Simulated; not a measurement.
# Mg2Mn2In2, PBEsol with spin-orbit coupling: a self-consistent calculation at fixed positions

Program: an electronic-structure code (development build), plane waves with its own PAW datasets. The cell is a known structure type with other elements put in, at an estimated volume. It was generated, and needn't be a real material.

## Input

Lengths are in Å, energies in eV and positions fractional. Keys for the starting density, mixing and convergence are left out.

```yaml
crystal:
  lattice:
    - [4.19769853, 0.0, 0.0]
    - [0.0, 4.19769853, 0.0]
    - [0.0, 0.0, 6.93790772]
  atoms:
    - { symbol: Mg, position: [0.0, 0.5, 0.165] }
    - { symbol: Mg, position: [0.5, 0.0, 0.835] }
    - { symbol: Mn, position: [0.0, 0.0, 0.0], spin: 4.5, spin_axis: [-0.95852, -0.27481, -0.07565] }
    - { symbol: Mn, position: [0.5, 0.5, 0.0], spin: 4.5, spin_axis: [-0.95852, -0.27481, -0.07565] }
    - { symbol: In, position: [0.0, 0.5, 0.742] }
    - { symbol: In, position: [0.5, 0.0, 0.258] }
kpoints:
  mp_grid: { grid: [4, 4, 3], shift: [0.5, 0.5, 0.5] }
magnetization:
  noncollinear: true
  spin_orbit: true
scf:
  occupations: { method: methfessel_paxton, width: 0.0793 }
hamiltonian:
  pseudopotentials: { kind: paw_fr }
  xc: pbesol
basis:
  ecutwfc: 420
```

## Result

- Free energy: -22612.8431 eV per cell, -3768.8072 eV per atom (its zero depends on the PAW datasets)
- Energy extrapolated to zero smearing: -22612.8425 eV per cell
- Valence electrons: 76
- k-points at the start of the run: 24
- Spin: spinor wavefunctions
- Total spin moment of the cell: about (-0.1, 0.0, -4.9) μB

Electrons near each atom are the smooth valence density's integral over a sphere (radii in Å: Mg 1.40, Mn 1.40, In 1.40). The spheres may overlap, only waves up to 11 Å⁻¹ are summed, and the values aren't ionic charges. The spin moments are the program's own, under a smooth weight round each atom that overlaps its neighbours', so an atom can show some of a neighbour's spin and they needn't add up to the total.

| Atom | Electrons | Spin moment (x, y, z), μB |
|---|---|---|
| Mg 1 | 9.51 | 0.00, 0.00, -0.06 |
| Mg 2 | 9.51 | 0.00, 0.00, -0.06 |
| Mn 3 | 14.71 | -0.03, -0.01, -2.25 |
| Mn 4 | 14.71 | -0.03, -0.01, -2.25 |
| In 5 | 11.54 | 0.00, 0.00, 0.00 |
| In 6 | 11.54 | 0.00, 0.00, 0.00 |

Long-wave Fourier components of the smooth valence density, as its integral over the cell times exp(-iG·r), in electrons:

| h k l | d, Å | Re | Im |
|---|---|---|---|
| 0 0 1 | 6.938 | 36.0 | 0.00 |
| 0 1 1 | 3.591 | 0.00 | -4.23 |
| 0 1 -1 | 3.591 | 0.00 | 4.23 |
| 1 0 1 | 3.591 | 0.00 | 4.23 |
| 1 0 -1 | 3.591 | 0.00 | -4.23 |
| 0 0 2 | 3.469 | -1.45 | 0.00 |
| 1 1 0 | 2.968 | -8.20 | 0.00 |
| 1 -1 0 | 2.968 | -8.20 | 0.00 |
| 1 1 1 | 2.729 | 13.1 | 0.00 |
| 1 1 -1 | 2.729 | 13.1 | 0.00 |
| 1 -1 1 | 2.729 | 13.1 | 0.00 |
| 1 -1 -1 | 2.729 | 13.1 | 0.00 |
| 0 1 2 | 2.674 | 0.00 | 13.2 |
| 0 1 -2 | 2.674 | 0.00 | -13.2 |

This state isn't known to be the ground state.
